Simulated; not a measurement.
# Fe2F4, PBE with spin-orbit coupling: a self-consistent calculation at fixed positions

Program: an electronic-structure code (development build), plane waves with its own PAW datasets. The cell is a known structure type with other elements put in, at an estimated volume. It was generated, and needn't be a real material.

## Input

Lengths are in Å, energies in eV and positions fractional. Keys for the starting density, mixing and convergence are left out.

```yaml
crystal:
  lattice:
    - [0.0, 2.4851, 2.4851]
    - [2.4851, 0.0, 2.4851]
    - [4.9702, 4.9702, 0.0]
  atoms:
    - { symbol: Fe, position: [0.0, 0.0, 0.0], spin: 4, spin_axis: [0.70711, 0.70711, 0.0] }
    - { symbol: Fe, position: [0.0, 0.0, 0.5], spin: -4, spin_axis: [0.70711, 0.70711, 0.0] }
    - { symbol: F, position: [0.25, 0.25, 0.125] }
    - { symbol: F, position: [0.25, 0.25, 0.625] }
    - { symbol: F, position: [0.75, 0.75, 0.375] }
    - { symbol: F, position: [0.75, 0.75, 0.875] }
kpoints:
  mp_grid: { grid: [6, 6, 3], shift: [0.0, 0.0, 0.5] }
magnetization:
  noncollinear: true
  spin_orbit: true
scf:
  occupations: { method: fermi_dirac }
hamiltonian:
  pseudopotentials: { kind: paw_fr }
  xc: pbe
basis:
  ecutwfc: 420
```

## Result

- Free energy: -12194.4315 eV per cell, -2032.4053 eV per atom (its zero depends on the PAW datasets)
- Energy extrapolated to zero smearing: -12194.2973 eV per cell
- Valence electrons: 60
- k-points at the start of the run: 34
- Spin: spinor wavefunctions
- Total spin moment of the cell: about (0.0, 0.0, 0.0) μB

Electrons near each atom are the smooth valence density's integral over a sphere (radii in Å: Fe 1.40, F 0.96). The spheres may overlap, only waves up to 11 Å⁻¹ are summed, and the values aren't ionic charges. The spin moments are the program's own, under a smooth weight round each atom that overlaps its neighbours', so an atom can show some of a neighbour's spin and they needn't add up to the total.

| Atom | Electrons | Spin moment (x, y, z), μB |
|---|---|---|
| Fe 1 | 15.29 | 2.45, 2.45, 0.00 |
| Fe 2 | 15.29 | -2.45, -2.45, 0.00 |
| F 3 | 6.76 | 0.14, 0.14, 0.00 |
| F 4 | 6.76 | -0.14, -0.14, 0.00 |
| F 5 | 6.76 | -0.14, -0.14, 0.00 |
| F 6 | 6.76 | 0.14, 0.14, 0.00 |

Long-wave Fourier components of the smooth valence density, as the integral over the cell of the density times exp(-iG·r), in electrons:

| h k l | d, Å | Re | Im |
|---|---|---|---|
| 0 0 2 | 2.869 | 22.1 | 0.00 |
| 0 1 0 | 2.869 | 22.1 | 0.00 |
| 1 0 0 | 2.869 | 22.1 | 0.00 |
| 1 1 2 | 2.869 | 22.1 | 0.00 |
| 0 1 2 | 2.485 | 0.74 | 0.00 |
| 1 0 2 | 2.485 | 0.74 | 0.00 |
| 1 1 0 | 2.485 | 0.74 | 0.00 |
| 1 2 2 | 1.757 | 28.5 | 0.00 |
| 2 1 2 | 1.757 | 28.5 | 0.00 |
| 0 1 -2 | 1.757 | 28.5 | 0.00 |
| 1 0 -2 | 1.757 | 28.5 | 0.00 |
| 1 1 4 | 1.757 | 28.5 | 0.00 |
| 1 -1 0 | 1.757 | 28.5 | 0.00 |
| 0 1 4 | 1.499 | 12.1 | 0.00 |

This state isn't known to be the ground state.
